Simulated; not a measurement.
# Sr2Ge2O6, r2SCAN: a self-consistent calculation at fixed positions

Program: an electronic-structure code (development build), plane waves with its own PAW datasets. The cell is a known structure type with other elements put in, at an estimated volume, with no exact symmetry. It was generated, and needn't be a real material.

## Input

Lengths are in Å, energies in eV and positions fractional. Keys for the starting density, mixing and convergence are left out.

```yaml
crystal:
  lattice:
    - [3.81687207, 0.05570022, -3.70518571]
    - [0.06850287, 3.86775562, 0.01280265]
    - [3.94077118, 0.08130552, 3.82908481]
  atoms:
    - { symbol: Sr, position: [0.999817, 0.017328, 0.98706] }
    - { symbol: Sr, position: [0.490216, 0.991276, 0.502745] }
    - { symbol: Ge, position: [0.983361, 0.51676, 0.529699] }
    - { symbol: Ge, position: [0.500927, 0.480842, 0.989873] }
    - { symbol: O, position: [0.248466, 0.511722, 0.764183] }
    - { symbol: O, position: [0.734328, 0.466046, 0.246403] }
    - { symbol: O, position: [0.992294, 0.030868, 0.521191] }
    - { symbol: O, position: [0.483659, 0.033582, 0.964235] }
    - { symbol: O, position: [0.248685, 0.509996, 0.246222] }
    - { symbol: O, position: [0.747696, 0.486428, 0.762056] }
kpoints:
  mp_grid: { grid: [4, 5, 4], shift: [0.0, 0.0, 0.5] }
magnetization:
  spin_polarized: false
scf:
  occupations: { method: cold, width: 0.2603 }
  lower_state_search: "off"
hamiltonian:
  pseudopotentials: { kind: paw }
  xc: r2scan
basis:
  ecutwfc: 500
```

## Result

- Free energy: -19134.9933 eV per cell, -1913.4993 eV per atom (its zero depends on the PAW datasets)
- Energy extrapolated to zero smearing: -19134.9933 eV per cell
- Valence electrons: 84
- k-points at the start of the run: 40
- Spin: not polarised

Electrons near each atom are the smooth valence density's integral over a sphere (radii in Å: Sr 1.40, Ge 1.40, O 0.95). The spheres may overlap, only waves up to 11 Å⁻¹ are summed, and the values aren't ionic charges.

| Atom | Electrons |
|---|---|
| Sr 1 | 8.13 |
| Sr 2 | 8.10 |
| Ge 3 | 14.05 |
| Ge 4 | 14.75 |
| O 5 | 5.84 |
| O 6 | 5.75 |
| O 7 | 5.79 |
| O 8 | 5.86 |
| O 9 | 5.75 |
| O 10 | 5.93 |

Long-wave Fourier components of the smooth valence density, as the integral over the cell of the density times exp(-iG·r), in electrons:

| h k l | d, Å | Re | Im |
|---|---|---|---|
| 0 0 1 | 5.491 | 1.30 | 5.61 |
| 1 0 0 | 5.316 | -0.58 | 0.47 |
| 1 0 1 | 3.876 | -19.2 | 0.17 |
| 0 1 0 | 3.866 | -19.5 | -3.42 |
| 1 0 -1 | 3.766 | -18.9 | -3.11 |
| 0 1 1 | 3.205 | -1.62 | -3.37 |
| 1 1 0 | 3.157 | 2.40 | 0.10 |
| 0 1 -1 | 3.118 | -0.84 | -2.76 |
| 1 -1 0 | 3.097 | -1.42 | -3.02 |
| 1 1 1 | 2.787 | 18.0 | 0.12 |
| 0 0 2 | 2.745 | 16.5 | 0.13 |
| 1 -1 -1 | 2.705 | 16.8 | -0.05 |
| 1 -1 1 | 2.690 | 17.9 | -2.10 |
| 1 1 -1 | 2.690 | 17.2 | 4.24 |

This state isn't known to be the ground state.
